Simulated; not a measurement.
# BaFeO3, a composed functional: a self-consistent calculation at fixed positions

Program: an electronic-structure code (development build), plane waves with its own PAW datasets. The cell is a known structure type with other elements put in, at an estimated volume. It was generated, and needn't be a real material.

## Input

Lengths are in Å, energies in eV and positions fractional. Keys for the starting density, mixing and convergence are left out.

```yaml
crystal:
  lattice:
    - [3.97490978, 0.0, 0.0]
    - [0.0, 3.97490978, 0.0]
    - [0.0, 0.0, 3.97490978]
  atoms:
    - { symbol: Ba, position: [0.5, 0.5, 0.5] }
    - { symbol: Fe, position: [0.0, 0.0, 0.0] }
    - { symbol: O, position: [0.0, 0.0, 0.5] }
    - { symbol: O, position: [0.5, 0.0, 0.0] }
    - { symbol: O, position: [0.0, 0.5, 0.0] }
kpoints:
  mp_grid: { grid: [5, 5, 5], shift: [0.0, 0.0, 0.0] }
magnetization:
  spin_polarized: false
scf:
  occupations: { method: fermi_dirac, width: 0.0271 }
  lower_state_search: "off"
hamiltonian:
  pseudopotentials: { kind: paw }
  xc:
    exchange: { pbe: { weight: 1.0, kappa: 1.063, mu: 0.159 } }
    correlation: pbesol
basis:
  ecutwfc: 420
```

## Result

- Free energy: -12060.2828 eV per cell, -2412.0566 eV per atom (its zero depends on the PAW datasets)
- Energy extrapolated to zero smearing: -12060.2659 eV per cell
- Valence electrons: 44
- k-points at the start of the run: 10
- Spin: not polarised

Electrons near each atom are the smooth valence density's integral over a sphere (radii in Å: Ba 1.40, Fe 1.40, O 0.95). The spheres may overlap, only waves up to 11 Å⁻¹ are summed, and the values aren't ionic charges.

| Atom | Electrons |
|---|---|
| Ba 1 | 7.43 |
| Fe 2 | 16.19 |
| O 3 | 5.59 |
| O 4 | 5.59 |
| O 5 | 5.59 |

Long-wave Fourier components of the smooth valence density, as its integral over the cell times exp(-iG·r), in electrons:

| h k l | d, Å | Re | Im |
|---|---|---|---|
| 0 0 1 | 3.975 | 12.6 | 0.00 |
| 0 1 0 | 3.975 | 12.6 | 0.00 |
| 1 0 0 | 3.975 | 12.6 | 0.00 |
| 0 1 1 | 2.811 | 9.56 | 0.00 |
| 0 1 -1 | 2.811 | 9.56 | 0.00 |
| 1 0 1 | 2.811 | 9.56 | 0.00 |
| 1 0 -1 | 2.811 | 9.56 | 0.00 |
| 1 1 0 | 2.811 | 9.56 | 0.00 |
| 1 -1 0 | 2.811 | 9.56 | 0.00 |
| 1 1 1 | 2.295 | -2.97 | 0.00 |
| 1 1 -1 | 2.295 | -2.97 | 0.00 |
| 1 -1 1 | 2.295 | -2.97 | 0.00 |
| 1 -1 -1 | 2.295 | -2.97 | 0.00 |
| 0 0 2 | 1.988 | 18.0 | 0.00 |

This state isn't known to be the ground state.
